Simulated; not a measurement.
# Si2Cs6P4, r2SCAN: a self-consistent calculation at fixed positions

Program: an electronic-structure code (development build), plane waves with its own PAW datasets. The cell is a known structure type with other elements put in, at an estimated volume. It was generated, and needn't be a real material.

## Input

Lengths are in Å, energies in eV and positions fractional. Keys for the starting density, mixing and convergence are left out.

```yaml
crystal:
  lattice:
    - [4.887564, 4.731704, 0.0]
    - [4.887564, -4.731704, 0.0]
    - [3.38676, 0.0, -9.043866]
  atoms:
    - { symbol: Si, position: [0.2147, 0.7853, 0.75] }
    - { symbol: Si, position: [0.7853, 0.2147, 0.25] }
    - { symbol: Cs, position: [0.15627, 0.84373, 0.25] }
    - { symbol: Cs, position: [0.84373, 0.15627, 0.75] }
    - { symbol: P, position: [0.09941, 0.65795, 0.64484] }
    - { symbol: P, position: [0.34205, 0.90059, 0.85516] }
    - { symbol: P, position: [0.90059, 0.34205, 0.35516] }
    - { symbol: P, position: [0.65795, 0.09941, 0.14484] }
    - { symbol: Cs, position: [0.34199, 0.24225, 0.4823] }
    - { symbol: Cs, position: [0.75775, 0.65801, 0.0177] }
    - { symbol: Cs, position: [0.65801, 0.75775, 0.5177] }
    - { symbol: Cs, position: [0.24225, 0.34199, 0.9823] }
kpoints:
  mp_grid: { grid: [3, 3, 2], shift: [0.0, 0.0, 0.5] }
magnetization:
  spin_polarized: false
scf:
  occupations: { method: fermi_dirac }
  lower_state_search: "off"
hamiltonian:
  pseudopotentials: { kind: paw }
  xc: r2scan
basis:
  ecutwfc: 500
```

## Result

- Free energy: -38429.3187 eV per cell, -3202.4432 eV per atom (its zero depends on the PAW datasets)
- Energy extrapolated to zero smearing: -38429.1835 eV per cell
- Valence electrons: 82
- k-points at the start of the run: 6
- Spin: not polarised

Electrons near each atom are the smooth valence density's integral over a sphere (radii in Å: Si 1.40, Cs 1.40, P 1.39). The spheres may overlap, only waves up to 11 Å⁻¹ are summed, and the values aren't ionic charges.

| Atom | Electrons |
|---|---|
| Si 1 | 4.60 |
| Si 2 | 4.60 |
| Cs 3 | 6.70 |
| Cs 4 | 6.70 |
| P 5 | 4.87 |
| P 6 | 4.87 |
| P 7 | 4.87 |
| P 8 | 4.87 |
| Cs 9 | 6.71 |
| Cs 10 | 6.71 |
| Cs 11 | 6.71 |
| Cs 12 | 6.71 |

Long-wave Fourier components of the smooth valence density, as its integral over the cell times exp(-iG·r), in electrons:

| h k l | d, Å | Re | Im |
|---|---|---|---|
| 0 1 0 | 6.580 | 4.42 | 0.00 |
| 1 0 0 | 6.580 | 4.42 | 0.00 |
| 0 1 1 | 6.102 | -5.28 | 0.00 |
| 1 0 1 | 6.102 | 5.28 | 0.00 |
| 0 1 -1 | 4.778 | 3.04 | 0.00 |
| 1 0 -1 | 4.778 | -3.04 | 0.00 |
| 1 -1 0 | 4.732 | -3.83 | 0.00 |
| 1 1 0 | 4.577 | -2.48 | 0.00 |
| 0 0 2 | 4.522 | 2.07 | 0.00 |
| 0 1 2 | 4.262 | -6.18 | 0.00 |
| 1 0 2 | 4.262 | -6.18 | 0.00 |
| 1 -1 1 | 4.193 | -4.93 | 0.00 |
| 1 -1 -1 | 4.193 | 4.93 | 0.00 |
| 1 1 2 | 3.992 | -19.3 | 0.00 |

This state isn't known to be the ground state.
